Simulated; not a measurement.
# AuZr2Sb3, PBE: a self-consistent calculation at fixed positions

Program: an electronic-structure code (development build), plane waves with its own PAW datasets. The cell is a known structure type with other elements put in, then strained and with its atoms displaced. It was generated, and needn't be a real material.

## Input

Lengths are in Å, energies in eV and positions fractional. Keys for the starting density, mixing and convergence are left out.

```yaml
crystal:
  lattice:
    - [4.010138, 0.055677, -0.067851]
    - [0.055677, 4.330876, 0.136546]
    - [-0.149758, 0.301378, 8.979188]
  atoms:
    - { symbol: Au, position: [0.96949, 0.05057, 0.991066] }
    - { symbol: Zr, position: [0.01022, 0.50091, 0.739735] }
    - { symbol: Zr, position: [0.499697, 0.997699, 0.260869] }
    - { symbol: Sb, position: [0.49935, 0.54425, 0.015614] }
    - { symbol: Sb, position: [0.03431, 0.51352, 0.357259] }
    - { symbol: Sb, position: [0.511099, 0.039506, 0.611939] }
kpoints:
  mp_grid: { grid: [5, 4, 2], shift: [0.5, 0.0, 0.5] }
magnetization:
  spin_polarized: false
scf:
  occupations: { method: fermi_dirac }
  lower_state_search: "off"
hamiltonian:
  pseudopotentials: { kind: paw }
  xc: pbe
basis:
  ecutwfc: 420
```

## Result

- Free energy: -40972.9590 eV per cell, -6828.8265 eV per atom (its zero depends on the PAW datasets)
- Energy extrapolated to zero smearing: -40972.9053 eV per cell
- Valence electrons: 88
- k-points at the start of the run: 20
- Spin: not polarised

Electrons near each atom are the smooth valence density's integral over a sphere (radii in Å: Au 1.40, Zr 1.40, Sb 1.40). The spheres may overlap, only waves up to 11 Å⁻¹ are summed, and the values aren't ionic charges.

| Atom | Electrons |
|---|---|
| Au 1 | 17.84 |
| Zr 2 | 9.79 |
| Zr 3 | 9.88 |
| Sb 4 | 13.11 |
| Sb 5 | 13.11 |
| Sb 6 | 13.07 |

Long-wave Fourier components of the smooth valence density, as its integral over the cell times exp(-iG·r), in electrons:

| h k l | d, Å | Re | Im |
|---|---|---|---|
| 0 0 1 | 8.961 | 10.9 | -2.23 |
| 0 0 2 | 4.481 | 9.03 | -0.58 |
| 0 1 0 | 4.322 | 2.99 | -3.21 |
| 1 0 0 | 4.007 | 2.90 | 0.59 |
| 0 1 1 | 3.997 | 4.97 | 1.62 |
| 0 1 -1 | 3.797 | -1.14 | -1.89 |
| 1 0 -1 | 3.707 | 6.64 | 1.87 |
| 1 0 1 | 3.611 | 2.77 | 4.77 |
| 0 1 2 | 3.218 | 4.29 | -15.4 |
| 1 0 -2 | 3.040 | -2.82 | -15.7 |
| 0 1 -2 | 3.014 | 8.12 | 10.8 |
| 0 0 3 | 2.987 | 34.7 | 3.13 |
| 1 1 0 | 2.981 | -8.28 | 1.77 |
| 1 0 2 | 2.937 | 1.56 | 21.4 |

This state isn't known to be the ground state.
